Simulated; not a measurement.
# LaSe, PBEsol: a self-consistent calculation at fixed positions

Program: an electronic-structure code (development build), plane waves with its own PAW datasets. The cell is a known structure type with other elements put in, at an estimated volume. It was generated, and needn't be a real material.

## Input

Lengths are in Å, energies in eV and positions fractional. Keys for the starting density, mixing and convergence are left out.

```yaml
crystal:
  lattice:
    - [0.0, 2.969803, 2.969803]
    - [2.969803, 0.0, 2.969803]
    - [2.969803, 2.969803, 0.0]
  atoms:
    - { symbol: La, position: [0.5, 0.5, 0.5] }
    - { symbol: Se, position: [0.0, 0.0, 0.0] }
kpoints:
  mp_grid: { grid: [5, 5, 5], shift: [0.0, 0.0, 0.0] }
magnetization:
  spin_polarized: false
scf:
  occupations: { method: fermi_dirac }
  lower_state_search: "off"
hamiltonian:
  pseudopotentials: { kind: paw }
  xc: pbesol
basis:
  ecutwfc: 420
```

## Result

- Free energy: -11589.5510 eV per cell, -5794.7755 eV per atom (its zero depends on the PAW datasets)
- Energy extrapolated to zero smearing: -11589.5316 eV per cell
- Valence electrons: 27
- k-points at the start of the run: 10
- Spin: not polarised

Electrons near each atom are the smooth valence density's integral over a sphere (radii in Å: La 1.40, Se 1.40). The spheres may overlap, only waves up to 11 Å⁻¹ are summed, and the values aren't ionic charges.

| Atom | Electrons |
|---|---|
| La 1 | 8.29 |
| Se 2 | 15.28 |

Long-wave Fourier components of the smooth valence density, as its integral over the cell times exp(-iG·r), in electrons:

| h k l | d, Å | Re | Im |
|---|---|---|---|
| 1 1 1 | 3.429 | 6.90 | 0.00 |
| 0 0 1 | 3.429 | 6.90 | 0.00 |
| 0 1 0 | 3.429 | 6.90 | 0.00 |
| 1 0 0 | 3.429 | 6.90 | 0.00 |
| 0 1 1 | 2.970 | 14.8 | 0.00 |
| 1 0 1 | 2.970 | 14.8 | 0.00 |
| 1 1 0 | 2.970 | 14.8 | 0.00 |
| 1 1 2 | 2.100 | 9.85 | 0.00 |
| 1 2 1 | 2.100 | 9.85 | 0.00 |
| 1 -1 0 | 2.100 | 9.85 | 0.00 |
| 2 1 1 | 2.100 | 9.85 | 0.00 |
| 0 1 -1 | 2.100 | 9.85 | 0.00 |
| 1 0 -1 | 2.100 | 9.85 | 0.00 |
| 1 2 0 | 1.791 | 6.02 | 0.00 |

This state isn't known to be the ground state.
